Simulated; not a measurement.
# Ca2Cr2N8Mg2Na2Sb2, PBE: a self-consistent calculation at fixed positions

Program: an electronic-structure code (development build), plane waves with its own PAW datasets. The cell is a stack of two films. It was generated, and needn't be a real material.

## Input

Lengths are in Å, energies in eV and positions fractional. Keys for the starting density, mixing and convergence are left out.

```yaml
crystal:
  lattice:
    - [5.130683, 0.036717, -0.001128]
    - [-0.036717, -4.819591, -0.038097]
    - [-0.003169, 0.107078, 14.204463]
  atoms:
    - { symbol: Ca, position: [0.564035, 0.933183, 0.261274] }
    - { symbol: Ca, position: [0.082528, 0.900729, 0.057159] }
    - { symbol: Cr, position: [0.111387, 0.524276, 0.267221] }
    - { symbol: Cr, position: [0.559776, 0.467701, 0.029067] }
    - { symbol: "N", position: [0.219692, 0.285227, 0.199163] }
    - { symbol: "N", position: [0.311305, 0.0622, 0.427723] }
    - { symbol: "N", position: [0.886405, 0.709256, 0.189237] }
    - { symbol: "N", position: [0.823028, 0.769768, 0.417189] }
    - { symbol: "N", position: [0.412688, 0.670229, 0.119364] }
    - { symbol: "N", position: [0.823514, 0.33763, 0.326836] }
    - { symbol: "N", position: [0.715164, 0.208278, 0.119608] }
    - { symbol: "N", position: [0.263438, 0.620691, 0.366318] }
    - { symbol: Mg, position: [0.411532, 0.176207, 0.724739] }
    - { symbol: Mg, position: [0.894399, 0.705326, 0.732897] }
    - { symbol: Na, position: [0.395864, 0.693601, 0.539359] }
    - { symbol: Na, position: [0.865248, 0.196193, 0.91334] }
    - { symbol: Sb, position: [0.360739, 0.706302, 0.851859] }
    - { symbol: Sb, position: [0.878234, 0.218929, 0.61668] }
kpoints:
  mp_grid: { grid: [4, 4, 2], shift: [0.5, 0.0, 0.0] }
magnetization:
  spin_polarized: false
scf:
  occupations: { method: fermi_dirac }
  lower_state_search: "off"
hamiltonian:
  pseudopotentials: { kind: paw }
  xc: pbe
basis:
  ecutwfc: 420
```

## Result

- Free energy: -33234.2864 eV per cell, -1846.3492 eV per atom (its zero depends on the PAW datasets)
- Energy extrapolated to zero smearing: -33234.0837 eV per cell
- Valence electrons: 156
- k-points at the start of the run: 16
- Spin: not polarised

Electrons near each atom are the smooth valence density's integral over a sphere (radii in Å: Ca 1.40, Cr 1.40, N 1.02, Mg 1.40, Na 1.40, Sb 1.40). The spheres may overlap, only waves up to 11 Å⁻¹ are summed, and the values aren't ionic charges.

| Atom | Electrons |
|---|---|
| Ca 1 | 8.57 |
| Ca 2 | 8.59 |
| Cr 3 | 15.65 |
| Cr 4 | 13.68 |
| N 5 | 4.86 |
| N 6 | 4.15 |
| N 7 | 4.65 |
| N 8 | 4.13 |
| N 9 | 4.69 |
| N 10 | 4.36 |
| N 11 | 4.45 |
| N 12 | 4.68 |
| Mg 13 | 8.81 |
| Mg 14 | 8.83 |
| Na 15 | 8.21 |
| Na 16 | 8.29 |
| Sb 17 | 13.14 |
| Sb 18 | 13.05 |

Long-wave Fourier components of the smooth valence density, as its integral over the cell times exp(-iG·r), in electrons:

| h k l | d, Å | Re | Im |
|---|---|---|---|
| 0 0 1 | 14.203 | 10.8 | -10.3 |
| 0 0 2 | 7.102 | -16.0 | -7.43 |
| 1 0 0 | 5.130 | -1.69 | -3.06 |
| 1 0 -1 | 4.826 | -2.62 | 5.94 |
| 1 0 1 | 4.824 | -13.5 | -2.44 |
| 0 1 0 | 4.819 | -13.3 | 8.70 |
| 0 0 3 | 4.734 | 8.59 | 3.68 |
| 0 1 -1 | 4.585 | -12.0 | -8.71 |
| 0 1 1 | 4.542 | -0.38 | 11.6 |
| 1 0 -2 | 4.160 | -22.0 | 8.90 |
| 1 0 2 | 4.157 | 0.35 | 2.41 |
| 0 1 -2 | 4.016 | 15.5 | 0.48 |
| 0 1 2 | 3.959 | -10.2 | -4.84 |
| 0 0 4 | 3.551 | 4.50 | -10.5 |

This state isn't known to be the ground state.
